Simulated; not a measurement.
# O, PBE: a self-consistent calculation at fixed positions

Program: an electronic-structure code (development build), plane waves with its own PAW datasets. The system is an isolated atom, molecule or cluster in a periodic box.

## Input

Lengths are in Å, energies in eV and positions fractional. Keys for the starting density, mixing and convergence are left out.

```yaml
crystal:
  lattice:
    - [6.126225, 0.0, 0.0]
    - [0.0, 9.471446, 0.0]
    - [0.0, 0.0, 7.031652]
  atoms:
    - { symbol: O, position: [0.020961, 0.015958, 0.731082] }
kpoints:
  mp_grid: { grid: [1, 1, 1], shift: [0.0, 0.0, 0.0] }
magnetization:
  spin_polarized: false
scf:
  occupations: { method: fermi_dirac }
  lower_state_search: "off"
hamiltonian:
  pseudopotentials: { kind: paw }
  xc: pbe
basis:
  ecutwfc: 420
```

## Result

- Free energy: -560.3355 eV per cell, -560.3355 eV per atom (its zero depends on the PAW datasets)
- Energy extrapolated to zero smearing: -560.1445 eV per cell
- Valence electrons: 6
- k-points at the start of the run: 1
- Spin: not polarised

Electrons near each atom are the smooth valence density's integral over a sphere (radii in Å: O 0.95). The spheres may overlap, only waves up to 11 Å⁻¹ are summed, and the values aren't ionic charges.

| Atom | Electrons |
|---|---|
| O 1 | 5.00 |

Long-wave Fourier components of the smooth valence density, as its integral over the cell times exp(-iG·r), in electrons:

| h k l | d, Å | Re | Im |
|---|---|---|---|
| 0 1 0 | 9.471 | 5.74 | -0.58 |
| 0 0 1 | 7.032 | -0.66 | 5.55 |
| 1 0 0 | 6.126 | 5.42 | -0.72 |
| 0 1 1 | 5.646 | -0.10 | 5.38 |
| 0 1 -1 | 5.646 | -1.17 | -5.25 |
| 1 1 0 | 5.144 | 5.12 | -1.21 |
| 1 -1 0 | 5.144 | 5.26 | -0.17 |
| 0 2 0 | 4.736 | 5.04 | -1.02 |
| 1 0 1 | 4.619 | 0.07 | 5.11 |
| 1 0 -1 | 4.619 | -1.27 | -4.95 |
| 1 1 1 | 4.152 | 0.56 | 4.89 |
| 1 1 -1 | 4.152 | -1.69 | -4.62 |
| 1 -1 1 | 4.152 | -0.43 | 4.90 |
| 1 -1 -1 | 4.152 | -0.74 | -4.87 |

This state isn't known to be the ground state.
